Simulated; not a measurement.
# Ru4W4As4, a composed functional: a self-consistent calculation at fixed positions

Program: an electronic-structure code (development build), plane waves with its own PAW datasets. The cell is a known structure type with other elements put in, at an estimated volume. It was generated, and needn't be a real material.

## Input

Lengths are in Å, energies in eV and positions fractional. Keys for the starting density, mixing and convergence are left out.

```yaml
crystal:
  lattice:
    - [6.470923, 0.0, 0.0]
    - [0.0, 3.898491, 0.0]
    - [0.0, 0.0, 7.547708]
  atoms:
    - { symbol: Ru, position: [0.855, 0.25, 0.064] }
    - { symbol: Ru, position: [0.645, 0.75, 0.564] }
    - { symbol: Ru, position: [0.355, 0.25, 0.436] }
    - { symbol: Ru, position: [0.145, 0.75, 0.936] }
    - { symbol: W, position: [0.972, 0.25, 0.684] }
    - { symbol: W, position: [0.528, 0.75, 0.184] }
    - { symbol: W, position: [0.472, 0.25, 0.816] }
    - { symbol: W, position: [0.028, 0.75, 0.316] }
    - { symbol: As, position: [0.243, 0.25, 0.122] }
    - { symbol: As, position: [0.257, 0.75, 0.622] }
    - { symbol: As, position: [0.743, 0.25, 0.378] }
    - { symbol: As, position: [0.757, 0.75, 0.878] }
kpoints:
  mp_grid: { grid: [3, 5, 3], shift: [0.5, 0.5, 0.5] }
magnetization:
  spin_polarized: false
scf:
  occupations: { method: fermi_dirac }
  lower_state_search: "off"
hamiltonian:
  pseudopotentials: { kind: paw }
  xc:
    exchange: { pbe: { weight: 1.0, kappa: 0.565, mu: 0.1442 } }
    correlation: pbe
basis:
  ecutwfc: 420
```

## Result

- Free energy: -83621.7966 eV per cell, -6968.4830 eV per atom (its zero depends on the PAW datasets)
- Energy extrapolated to zero smearing: -83621.6058 eV per cell
- Valence electrons: 180
- k-points at the start of the run: 12
- Spin: not polarised

Electrons near each atom are the smooth valence density's integral over a sphere (radii in Å: Ru 1.40, W 1.40, As 1.40). The spheres may overlap, only waves up to 11 Å⁻¹ are summed, and the values aren't ionic charges.

| Atom | Electrons |
|---|---|
| Ru 1 | 15.38 |
| Ru 2 | 15.38 |
| Ru 3 | 15.38 |
| Ru 4 | 15.38 |
| W 5 | 12.20 |
| W 6 | 12.20 |
| W 7 | 12.20 |
| W 8 | 12.20 |
| As 9 | 14.62 |
| As 10 | 14.62 |
| As 11 | 14.62 |
| As 12 | 14.62 |

Long-wave Fourier components of the smooth valence density, as its integral over the cell times exp(-iG·r), in electrons:

| h k l | d, Å | Re | Im |
|---|---|---|---|
| 1 0 1 | 4.913 | 14.1 | 0.00 |
| 1 0 -1 | 4.913 | 14.1 | 0.00 |
| 0 0 2 | 3.774 | 9.15 | 0.00 |
| 0 1 1 | 3.464 | -16.4 | 0.00 |
| 0 1 -1 | 3.464 | 16.4 | 0.00 |
| 1 0 2 | 3.260 | -14.2 | 0.00 |
| 1 0 -2 | 3.260 | 14.2 | 0.00 |
| 2 0 0 | 3.236 | -22.4 | 0.00 |
| 1 1 1 | 3.054 | -2.72 | 0.00 |
| 1 1 -1 | 3.054 | -2.72 | 0.00 |
| 1 -1 1 | 3.054 | 2.72 | 0.00 |
| 1 -1 -1 | 3.054 | 2.72 | 0.00 |
| 2 0 1 | 2.974 | 3.09 | 0.00 |
| 2 0 -1 | 2.974 | -3.09 | 0.00 |

This state isn't known to be the ground state.
